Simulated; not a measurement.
# Cl8Bi2PdHg2, PBE: a self-consistent calculation at fixed positions

Program: an electronic-structure code (development build), plane waves with its own PAW datasets. The cell is a known structure type with other elements put in, at an estimated volume. It was generated, and needn't be a real material.

## Input

Lengths are in Å, energies in eV and positions fractional. Keys for the starting density, mixing and convergence are left out.

```yaml
crystal:
  lattice:
    - [5.794923, 3.432668, 0.0]
    - [5.794923, -3.432668, 0.0]
    - [3.292249, 0.0, -9.390673]
  atoms:
    - { symbol: Cl, position: [0.9177, 0.9177, 0.695] }
    - { symbol: Cl, position: [0.0823, 0.0823, 0.305] }
    - { symbol: Bi, position: [0.3982, 0.3982, 0.8356] }
    - { symbol: Bi, position: [0.6018, 0.6018, 0.1644] }
    - { symbol: Pd, position: [0.0, 0.0, 0.0] }
    - { symbol: Cl, position: [0.3494, 0.3494, 0.494] }
    - { symbol: Cl, position: [0.6506, 0.6506, 0.506] }
    - { symbol: Hg, position: [0.134, 0.134, 0.5993] }
    - { symbol: Hg, position: [0.866, 0.866, 0.4007] }
    - { symbol: Cl, position: [0.8965, 0.3759, 0.8711] }
    - { symbol: Cl, position: [0.6241, 0.1035, 0.1289] }
    - { symbol: Cl, position: [0.1035, 0.6241, 0.1289] }
    - { symbol: Cl, position: [0.3759, 0.8965, 0.8711] }
kpoints:
  mp_grid: { grid: [3, 3, 2], shift: [0.5, 0.5, 0.5] }
magnetization:
  spin_polarized: false
scf:
  occupations: { method: fermi_dirac }
  lower_state_search: "off"
hamiltonian:
  pseudopotentials: { kind: paw }
  xc: pbe
basis:
  ecutwfc: 420
```

## Result

- Free energy: -68032.7290 eV per cell, -5233.2868 eV per atom (its zero depends on the PAW datasets)
- Energy extrapolated to zero smearing: -68032.5566 eV per cell
- Valence electrons: 144
- k-points at the start of the run: 6
- Spin: not polarised

Electrons near each atom are the smooth valence density's integral over a sphere (radii in Å: Cl 1.28, Bi 1.40, Pd 1.40, Hg 1.40). The spheres may overlap, only waves up to 11 Å⁻¹ are summed, and the values aren't ionic charges.

| Atom | Electrons |
|---|---|
| Cl 1 | 6.17 |
| Cl 2 | 6.17 |
| Bi 3 | 12.48 |
| Bi 4 | 12.48 |
| Pd 5 | 17.34 |
| Cl 6 | 6.17 |
| Cl 7 | 6.17 |
| Hg 8 | 18.51 |
| Hg 9 | 18.51 |
| Cl 10 | 6.16 |
| Cl 11 | 6.16 |
| Cl 12 | 6.16 |
| Cl 13 | 6.16 |

Long-wave Fourier components of the smooth valence density, as its integral over the cell times exp(-iG·r), in electrons:

| h k l | d, Å | Re | Im |
|---|---|---|---|
| 0 0 1 | 9.391 | 1.12 | 0.00 |
| 1 0 0 | 5.815 | 23.7 | 0.00 |
| 0 1 0 | 5.815 | 23.7 | 0.00 |
| 1 1 1 | 5.599 | 29.5 | 0.00 |
| 1 1 0 | 5.469 | 17.5 | 0.00 |
| 1 0 1 | 5.386 | 13.4 | 0.00 |
| 0 1 1 | 5.386 | 13.4 | 0.00 |
| 0 0 2 | 4.695 | 16.0 | 0.00 |
| 0 1 -1 | 4.595 | -28.5 | 0.00 |
| 1 0 -1 | 4.595 | -28.5 | 0.00 |
| 1 1 2 | 4.343 | -19.1 | 0.00 |
| 1 1 -1 | 4.164 | 12.1 | 0.00 |
| 1 0 2 | 4.014 | 9.64 | 0.00 |
| 0 1 2 | 4.014 | 9.64 | 0.00 |

This state isn't known to be the ground state.
